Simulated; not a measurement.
# Pb2I2F2, r2SCAN: a self-consistent calculation at fixed positions

Program: an electronic-structure code (development build), plane waves with its own PAW datasets. The cell is a slab in vacuum. It was generated, and needn't be a real material.

## Input

Lengths are in Å, energies in eV and positions fractional. Keys for the starting density, mixing and convergence are left out.

```yaml
crystal:
  lattice:
    - [4.315215, 0.0, 0.0]
    - [-0.09361, -4.067997, 0.0]
    - [0.0, 0.0, 24.4954601]
  atoms:
    - { symbol: Pb, position: [0.234114, 0.226073, 0.47753573] }
    - { symbol: Pb, position: [0.757148, 0.732588, 0.34700308] }
    - { symbol: I, position: [0.279187, 0.220743, 0.65299692] }
    - { symbol: I, position: [0.716046, 0.589285, 0.54005695] }
    - { symbol: F, position: [0.246431, 0.72045, 0.41922306] }
    - { symbol: F, position: [0.715414, 0.297465, 0.42002101] }
kpoints:
  mp_grid: { grid: [4, 5, 1], shift: [0.0, 0.0, 0.0] }
magnetization:
  spin_polarized: false
scf:
  occupations: { method: fermi_dirac }
  lower_state_search: "off"
hamiltonian:
  pseudopotentials: { kind: paw }
  xc: r2scan
efield:
  axis: 3
  dipole_correction: true
basis:
  ecutwfc: 500
```

## Result

- Free energy: -40517.3131 eV per cell, -6752.8855 eV per atom (its zero depends on the PAW datasets)
- Energy extrapolated to zero smearing: -40517.2325 eV per cell
- Valence electrons: 76
- k-points at the start of the run: 11
- Spin: not polarised

Electrons near each atom are the smooth valence density's integral over a sphere (radii in Å: Pb 1.40, I 1.40, F 0.96). The spheres may overlap, only waves up to 11 Å⁻¹ are summed, and the values aren't ionic charges.

| Atom | Electrons |
|---|---|
| Pb 1 | 11.80 |
| Pb 2 | 11.69 |
| I 3 | 14.89 |
| I 4 | 15.12 |
| F 5 | 6.68 |
| F 6 | 6.67 |

Long-wave Fourier components of the smooth valence density, as the integral over the cell of the density times exp(-iG·r), in electrons:

| h k l | d, Å | Re | Im |
|---|---|---|---|
| 0 0 1 | 24.495 | -59.8 | -1.96 |
| 0 0 2 | 12.248 | 24.3 | 4.65 |
| 0 0 3 | 8.165 | 3.67 | -7.30 |
| 0 0 4 | 6.124 | -8.21 | 7.76 |
| 0 0 5 | 4.899 | -4.03 | -4.31 |
| 1 0 0 | 4.314 | -4.87 | -0.09 |
| 1 0 1 | 4.249 | 17.5 | -3.33 |
| 1 0 -1 | 4.249 | -9.88 | 1.66 |
| 0 0 6 | 4.083 | 14.0 | -2.46 |
| 1 0 2 | 4.069 | -13.1 | 5.64 |
| 1 0 -2 | 4.069 | 10.3 | -0.48 |
| 0 1 0 | 4.068 | -10.9 | -5.54 |
| 0 1 1 | 4.013 | 25.3 | 5.69 |
| 0 1 -1 | 4.013 | -4.03 | 3.07 |

This state isn't known to be the ground state.
